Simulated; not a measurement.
# NC6F7, PBE: a self-consistent calculation at fixed positions

Program: an electronic-structure code (development build), plane waves with its own PAW datasets. The system is an isolated atom, molecule or cluster in a periodic box.

## Input

Lengths are in Å, energies in eV and positions fractional. Keys for the starting density, mixing and convergence are left out.

```yaml
crystal:
  lattice:
    - [17.686201, 0.0, 0.0]
    - [0.0, 16.515451, 0.0]
    - [0.0, 0.0, 15.529504]
  atoms:
    - { symbol: "N", position: [0.522780022, 0.537997417, 0.430533779] }
    - { symbol: C, position: [0.456555311, 0.581096483, 0.44444135] }
    - { symbol: C, position: [0.402579317, 0.560454929, 0.498990015] }
    - { symbol: C, position: [0.420695156, 0.49237992, 0.557647045] }
    - { symbol: C, position: [0.485726482, 0.460053702, 0.557543034] }
    - { symbol: C, position: [0.538663408, 0.477102617, 0.492095592] }
    - { symbol: C, position: [0.613845683, 0.437803588, 0.486198236] }
    - { symbol: F, position: [0.439499696, 0.639118952, 0.383792913] }
    - { symbol: F, position: [0.336992289, 0.597195028, 0.506247483] }
    - { symbol: F, position: [0.366119414, 0.475610497, 0.616207087] }
    - { symbol: F, position: [0.504623175, 0.397212539, 0.60736097] }
    - { symbol: F, position: [0.647333877, 0.424895471, 0.566809832] }
    - { symbol: F, position: [0.663007711, 0.477337461, 0.438269166] }
    - { symbol: F, position: [0.604597423, 0.360881048, 0.45288311] }
kpoints:
  mp_grid: { grid: [1, 1, 1], shift: [0.0, 0.0, 0.0] }
magnetization:
  spin_polarized: false
scf:
  occupations: { method: fermi_dirac }
  lower_state_search: "off"
hamiltonian:
  pseudopotentials: { kind: paw }
  xc: pbe
basis:
  ecutwfc: 420
```

## Result

- Free energy: -7541.0122 eV per cell, -538.6437 eV per atom (its zero depends on the PAW datasets)
- Energy extrapolated to zero smearing: -7541.0122 eV per cell
- Valence electrons: 78
- k-points at the start of the run: 1
- Spin: not polarised

Electrons near each atom are the smooth valence density's integral over a sphere (radii in Å: N 1.02, C 1.06, F 0.96). The spheres may overlap, only waves up to 11 Å⁻¹ are summed, and the values aren't ionic charges.

| Atom | Electrons |
|---|---|
| N 1 | 5.25 |
| C 2 | 5.11 |
| C 3 | 5.18 |
| C 4 | 5.13 |
| C 5 | 5.32 |
| C 6 | 4.74 |
| C 7 | 5.54 |
| F 8 | 6.79 |
| F 9 | 6.85 |
| F 10 | 6.81 |
| F 11 | 6.84 |
| F 12 | 6.79 |
| F 13 | 6.87 |
| F 14 | 6.81 |

Long-wave Fourier components of the smooth valence density, as its integral over the cell times exp(-iG·r), in electrons:

| h k l | d, Å | Re | Im |
|---|---|---|---|
| 1 0 0 | 17.686 | -60.9 | 1.02 |
| 0 1 0 | 16.515 | -67.0 | -4.10 |
| 0 0 1 | 15.530 | -69.0 | 1.51 |
| 1 1 0 | 12.071 | 65.3 | 2.18 |
| 1 -1 0 | 12.071 | 38.6 | -4.03 |
| 1 0 1 | 11.669 | 57.5 | -2.65 |
| 1 0 -1 | 11.669 | 49.5 | -1.27 |
| 0 1 1 | 11.313 | 66.9 | 0.96 |
| 0 1 -1 | 11.313 | 52.0 | 6.64 |
| 1 1 1 | 9.530 | -69.5 | -1.48 |
| 1 1 -1 | 9.530 | -47.0 | -1.07 |
| 1 -1 1 | 9.530 | -30.8 | 8.71 |
| 1 -1 -1 | 9.530 | -36.1 | 0.76 |
| 2 0 0 | 8.843 | 22.9 | 0.26 |

This state isn't known to be the ground state.
